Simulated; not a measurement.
# Lu4Si4Au4, a composed functional: a self-consistent calculation at fixed positions

Program: an electronic-structure code (development build), plane waves with its own PAW datasets. The cell is disordered. It was generated, and needn't be a real material.

## Input

Lengths are in Å, energies in eV and positions fractional. Keys for the starting density, mixing and convergence are left out.

```yaml
crystal:
  lattice:
    - [5.880447, -0.450248, 0.540701]
    - [0.81911, 6.072913, 0.704721]
    - [-0.817817, 0.605068, 6.787899]
  atoms:
    - { symbol: Lu, position: [0.10981, 0.479183, 0.902021] }
    - { symbol: Lu, position: [0.817325, 0.660936, 0.505243] }
    - { symbol: Lu, position: [0.600394, 0.642753, 0.98122] }
    - { symbol: Lu, position: [0.7397, 0.180666, 0.436536] }
    - { symbol: Si, position: [0.49152, 0.906009, 0.254464] }
    - { symbol: Si, position: [0.892897, 0.944581, 0.820056] }
    - { symbol: Si, position: [0.241823, 0.643986, 0.228161] }
    - { symbol: Si, position: [0.350451, 0.706991, 0.537852] }
    - { symbol: Au, position: [0.648121, 0.170846, 0.995719] }
    - { symbol: Au, position: [0.207231, 0.347818, 0.505532] }
    - { symbol: Au, position: [0.289901, 0.982922, 0.751551] }
    - { symbol: Au, position: [0.116102, 0.028047, 0.102407] }
kpoints:
  mp_grid: { grid: [3, 3, 3], shift: [0.0, 0.0, 0.5] }
magnetization:
  spin_polarized: false
scf:
  occupations: { method: fermi_dirac }
  lower_state_search: "off"
hamiltonian:
  pseudopotentials: { kind: paw }
  xc:
    exchange: { pbe: { weight: 1.0, kappa: 0.847, mu: 0.1753 } }
    correlation: lda
basis:
  ecutwfc: 420
```

## Result

- Free energy: -114278.2352 eV per cell, -9523.1863 eV per atom (its zero depends on the PAW datasets)
- Energy extrapolated to zero smearing: -114278.1160 eV per cell
- Valence electrons: 192
- k-points at the start of the run: 14
- Spin: not polarised

Electrons near each atom are the smooth valence density's integral over a sphere (radii in Å: Lu 1.40, Si 1.40, Au 1.40). The spheres may overlap, only waves up to 11 Å⁻¹ are summed, and the values aren't ionic charges.

| Atom | Electrons |
|---|---|
| Lu 1 | 22.95 |
| Lu 2 | 23.04 |
| Lu 3 | 23.05 |
| Lu 4 | 22.90 |
| Si 5 | 3.97 |
| Si 6 | 3.67 |
| Si 7 | 3.90 |
| Si 8 | 3.77 |
| Au 9 | 18.02 |
| Au 10 | 18.12 |
| Au 11 | 18.12 |
| Au 12 | 18.14 |

Long-wave Fourier components of the smooth valence density, as the integral over the cell of the density times exp(-iG·r), in electrons:

| h k l | d, Å | Re | Im |
|---|---|---|---|
| 0 0 1 | 6.739 | 10.0 | 13.0 |
| 0 1 0 | 6.046 | -4.49 | -8.37 |
| 1 0 0 | 5.902 | 7.35 | 7.97 |
| 0 1 1 | 4.987 | -5.79 | -0.90 |
| 1 0 -1 | 4.550 | -31.8 | -16.7 |
| 1 1 0 | 4.391 | -16.4 | -9.28 |
| 1 0 1 | 4.338 | 6.14 | -14.8 |
| 0 1 -1 | 4.133 | 10.9 | 18.4 |
| 1 -1 0 | 4.073 | -2.42 | 3.05 |
| 1 1 1 | 3.860 | 21.5 | -39.0 |
| 1 -1 -1 | 3.761 | -1.93 | 12.1 |
| 1 1 -1 | 3.522 | 9.70 | 6.20 |
| 0 0 2 | 3.369 | 68.8 | 21.1 |
| 1 -1 1 | 3.264 | 5.44 | 0.83 |

This state isn't known to be the ground state.
